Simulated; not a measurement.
# Pd2La, a composed functional: a self-consistent calculation at fixed positions

Program: an electronic-structure code (development build), plane waves with its own PAW datasets. The cell is a known structure type with other elements put in, at an estimated volume. It was generated, and needn't be a real material.

## Input

Lengths are in Å, energies in eV and positions fractional. Keys for the starting density, mixing and convergence are left out.

```yaml
crystal:
  lattice:
    - [0.0, 4.122238, 0.0]
    - [4.122238, 0.0, 0.0]
    - [2.061119, 2.061119, -5.019706]
  atoms:
    - { symbol: Pd, position: [0.75, 0.25, 0.5], spin: 0.7 }
    - { symbol: Pd, position: [0.25, 0.75, 0.5], spin: -0.7 }
    - { symbol: La, position: [0.0, 0.0, 0.0] }
  symmetry: { detect: false, time_reversal: true }
kpoints:
  mp_grid: { grid: [3, 3, 2], shift: [0, 0, 0] }
magnetization:
  spin_polarized: true
scf:
  occupations: { method: gaussian, width: 0.0628 }
hamiltonian:
  pseudopotentials: { kind: paw }
  xc:
    exchange: pbe
    correlation: pbe
    exx: { coeff: 0.376, omega: 0.304 }
basis:
  ecutwfc: 420
```

## Result

The hybrid ran on the mesh above. Its free energy and density were then corrected to a 5×5×4 mesh, by adding the change that a PBE run showed between the two meshes.

- Free energy: -20211.4457 eV per cell, -6737.1486 eV per atom (its zero depends on the PAW datasets)
- Valence electrons: 47
- k-points at the start of the run: 10
- Spin: collinear
- Total spin moment of the cell: about 0.5 μB

Electrons near each atom are the smooth valence density's integral over a sphere (radii in Å: Pd 1.40, La 1.40). The spheres may overlap, only waves up to 11 Å⁻¹ are summed, and the values aren't ionic charges. The spin moments are the program's own, from other spheres that don't overlap.

| Atom | Electrons | Spin moment, μB |
|---|---|---|
| Pd 1 | 17.20 | -0.01 |
| Pd 2 | 17.20 | -0.01 |
| La 3 | 7.99 | 0.17 |

Long-wave Fourier components of the smooth valence density, as its integral over the cell times exp(-iG·r), in electrons:

| h k l | d, Å | Re | Im |
|---|---|---|---|
| 0 0 1 | 5.020 | -23.7 | 0.00 |
| 0 1 0 | 3.813 | 5.45 | 0.00 |
| 0 1 1 | 3.813 | 5.44 | 0.00 |
| 1 0 0 | 3.813 | 5.45 | 0.00 |
| 1 0 1 | 3.813 | 5.44 | 0.00 |
| 1 1 1 | 2.915 | -18.9 | 0.00 |
| 1 -1 0 | 2.915 | -18.9 | 0.00 |
| 0 1 2 | 2.598 | 2.97 | 0.00 |
| 0 1 -1 | 2.598 | 2.98 | 0.00 |
| 1 0 2 | 2.598 | 2.97 | 0.00 |
| 1 0 -1 | 2.598 | 2.99 | 0.00 |
| 1 1 0 | 2.521 | 22.8 | 0.00 |
| 1 1 2 | 2.521 | 22.8 | 0.00 |
| 1 -1 1 | 2.521 | 22.8 | 0.00 |

This state isn't known to be the ground state.
